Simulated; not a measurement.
# Yb2Se2, PBE: a self-consistent calculation at fixed positions

Program: an electronic-structure code (development build), plane waves with its own PAW datasets. The cell is disordered. It was generated, and needn't be a real material.

## Input

Lengths are in Å, energies in eV and positions fractional. Keys for the starting density, mixing and convergence are left out.

```yaml
crystal:
  lattice:
    - [4.008442, -0.049819, -0.542443]
    - [0.359593, 4.8252, -0.614078]
    - [-0.813998, -0.565389, 5.575736]
  atoms:
    - { symbol: Yb, position: [0.414198, 0.411278, 0.242506] }
    - { symbol: Yb, position: [0.846569, 0.986883, 0.610427] }
    - { symbol: Se, position: [0.99643, 0.903591, 0.121774] }
    - { symbol: Se, position: [0.455292, 0.661193, 0.824753] }
kpoints:
  mp_grid: { grid: [5, 4, 4], shift: [0.0, 0.5, 0.5] }
magnetization:
  spin_polarized: false
scf:
  occupations: { method: fermi_dirac }
  lower_state_search: "off"
hamiltonian:
  pseudopotentials: { kind: paw }
  xc: pbe
basis:
  ecutwfc: 420
```

## Result

- Free energy: -38531.6139 eV per cell, -9632.9035 eV per atom (its zero depends on the PAW datasets)
- Energy extrapolated to zero smearing: -38531.5506 eV per cell
- Valence electrons: 80
- k-points at the start of the run: 40
- Spin: not polarised

Electrons near each atom are the smooth valence density's integral over a sphere (radii in Å: Yb 1.40, Se 1.40). The spheres may overlap, only waves up to 11 Å⁻¹ are summed, and the values aren't ionic charges.

| Atom | Electrons |
|---|---|
| Yb 1 | 22.04 |
| Yb 2 | 22.05 |
| Se 3 | 15.15 |
| Se 4 | 15.09 |

Long-wave Fourier components of the smooth valence density, as its integral over the cell times exp(-iG·r), in electrons:

| h k l | d, Å | Re | Im |
|---|---|---|---|
| 0 0 1 | 5.313 | 1.36 | -4.67 |
| 0 1 0 | 4.742 | 6.92 | 10.3 |
| 0 1 -1 | 4.005 | 4.92 | -6.28 |
| 1 0 0 | 3.891 | -4.88 | 2.48 |
| 1 0 -1 | 3.627 | 10.4 | -16.5 |
| 0 1 1 | 3.203 | -23.8 | 20.9 |
| 1 1 -1 | 3.142 | -12.7 | -8.03 |
| 1 1 0 | 3.030 | 33.0 | 28.2 |
| 1 -1 0 | 2.986 | 38.9 | 16.9 |
| 1 0 1 | 2.807 | -18.3 | -8.31 |
| 1 -1 -1 | 2.676 | 20.8 | 3.70 |
| 0 0 2 | 2.656 | -18.0 | -18.4 |
| 0 1 -2 | 2.573 | 19.2 | 28.9 |
| 1 -1 1 | 2.536 | -19.0 | -20.4 |

This state isn't known to be the ground state.
